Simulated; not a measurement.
# Tl4S4, PBE: a self-consistent calculation at fixed positions

Program: an electronic-structure code (development build), plane waves with its own PAW datasets. The cell is strained, with displaced atoms. It was generated, and needn't be a real material.

## Input

Lengths are in Å, energies in eV and positions fractional. Keys for the starting density, mixing and convergence are left out.

```yaml
crystal:
  lattice:
    - [-3.906308, 3.848321, 3.368983]
    - [3.888768, -3.885472, 3.391438]
    - [3.910846, 3.89001, -3.411522]
  atoms:
    - { symbol: Tl, position: [0.7738, 0.270184, 0.509102] }
    - { symbol: Tl, position: [0.244105, 0.738837, 0.480548] }
    - { symbol: Tl, position: [0.259541, 0.255534, 0.024209] }
    - { symbol: Tl, position: [0.758099, 0.73894, 0.978555] }
    - { symbol: S, position: [0.664296, 0.16861, 0.873476] }
    - { symbol: S, position: [0.188383, 0.34269, 0.505363] }
    - { symbol: S, position: [0.338302, 0.815066, 0.126416] }
    - { symbol: S, position: [0.796708, 0.672178, 0.494548] }
kpoints:
  mp_grid: { grid: [4, 4, 4], shift: [0.5, 0.0, 0.0] }
magnetization:
  spin_polarized: false
scf:
  occupations: { method: cold, width: 0.0131 }
  lower_state_search: "off"
hamiltonian:
  pseudopotentials: { kind: paw }
  xc: pbe
basis:
  ecutwfc: 420
```

## Result

- Free energy: -49386.0266 eV per cell, -6173.2533 eV per atom (its zero depends on the PAW datasets)
- Energy extrapolated to zero smearing: -49386.0266 eV per cell
- Valence electrons: 76
- k-points at the start of the run: 32
- Spin: not polarised

Electrons near each atom are the smooth valence density's integral over a sphere (radii in Å: Tl 1.40, S 1.32). The spheres may overlap, only waves up to 11 Å⁻¹ are summed, and the values aren't ionic charges.

| Atom | Electrons |
|---|---|
| Tl 1 | 11.27 |
| Tl 2 | 11.28 |
| Tl 3 | 11.17 |
| Tl 4 | 11.17 |
| S 5 | 5.14 |
| S 6 | 5.27 |
| S 7 | 5.15 |
| S 8 | 5.18 |

Long-wave Fourier components of the smooth valence density, as its integral over the cell times exp(-iG·r), in electrons:

| h k l | d, Å | Re | Im |
|---|---|---|---|
| 0 0 1 | 5.496 | -2.81 | -0.84 |
| 1 -1 0 | 5.490 | -3.36 | 0.17 |
| 1 0 -1 | 5.121 | 1.65 | -0.31 |
| 0 1 -1 | 5.119 | 3.40 | -0.35 |
| 0 1 0 | 5.095 | -3.60 | 0.47 |
| 1 0 0 | 5.063 | 0.08 | 0.10 |
| 1 -1 -1 | 3.900 | 24.1 | -2.20 |
| 1 -1 1 | 3.869 | 24.8 | -1.50 |
| 1 1 -1 | 3.380 | -18.1 | 2.50 |
| 1 0 -2 | 3.109 | 9.87 | 0.05 |
| 0 1 -2 | 3.101 | -3.12 | -0.14 |
| 1 -2 0 | 3.095 | -7.39 | -0.42 |
| 2 -1 -1 | 3.094 | -3.56 | -0.99 |
| 1 -2 1 | 3.093 | 8.08 | 0.46 |

This state isn't known to be the ground state.
